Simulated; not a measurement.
# CSH4, PBE: a self-consistent calculation at fixed positions

Program: an electronic-structure code (development build), plane waves with its own PAW datasets. The system is an isolated atom, molecule or cluster in a periodic box.

## Input

Lengths are in Å, energies in eV and positions fractional. Keys for the starting density, mixing and convergence are left out.

```yaml
crystal:
  lattice:
    - [10.499419, 0.0, 0.0]
    - [0.0, 9.639108, 0.0]
    - [0.0, 0.0, 9.519754]
  atoms:
    - { symbol: C, position: [0.420568588, 0.484843379, 0.481961924] }
    - { symbol: S, position: [0.590929533, 0.458680857, 0.48284075] }
    - { symbol: H, position: [0.402533882, 0.588414269, 0.440295246] }
    - { symbol: H, position: [0.384154861, 0.478651438, 0.585817447] }
    - { symbol: H, position: [0.375536596, 0.40905404, 0.414182553] }
    - { symbol: H, position: [0.624463404, 0.59094596, 0.51740305] }
kpoints:
  mp_grid: { grid: [1, 1, 1], shift: [0.0, 0.0, 0.0] }
magnetization:
  spin_polarized: false
scf:
  occupations: { method: cold, width: 0.0376 }
  lower_state_search: "off"
hamiltonian:
  pseudopotentials: { kind: paw }
  xc: pbe
basis:
  ecutwfc: 420
```

## Result

- Free energy: -1217.1677 eV per cell, -202.8613 eV per atom (its zero depends on the PAW datasets)
- Energy extrapolated to zero smearing: -1217.1677 eV per cell
- Valence electrons: 14
- k-points at the start of the run: 1
- Spin: not polarised

Electrons near each atom are the smooth valence density's integral over a sphere (radii in Å: C 1.06, S 1.32, H 0.66). The spheres may overlap, only waves up to 11 Å⁻¹ are summed, and the values aren't ionic charges.

| Atom | Electrons |
|---|---|
| C 1 | 4.55 |
| S 2 | 5.65 |
| H 3 | 0.87 |
| H 4 | 0.91 |
| H 5 | 0.88 |
| H 6 | 0.75 |

Long-wave Fourier components of the smooth valence density, as its integral over the cell times exp(-iG·r), in electrons:

| h k l | d, Å | Re | Im |
|---|---|---|---|
| 1 0 0 | 10.499 | -10.9 | 0.14 |
| 0 1 0 | 9.639 | -12.5 | -1.50 |
| 0 0 1 | 9.520 | -12.7 | -1.27 |
| 1 1 0 | 7.101 | 9.97 | 1.16 |
| 1 -1 0 | 7.101 | 9.67 | -1.18 |
| 1 0 1 | 7.053 | 9.79 | 0.85 |
| 1 0 -1 | 7.053 | 10.1 | -1.18 |
| 0 1 1 | 6.773 | 11.1 | 2.40 |
| 0 1 -1 | 6.773 | 11.6 | 0.21 |
| 1 1 1 | 5.692 | -8.84 | -1.91 |
| 1 1 -1 | 5.692 | -9.28 | -0.07 |
| 1 -1 1 | 5.692 | -8.85 | 0.23 |
| 1 -1 -1 | 5.692 | -8.73 | 1.90 |
| 2 0 0 | 5.250 | 4.10 | 0.16 |

This state isn't known to be the ground state.
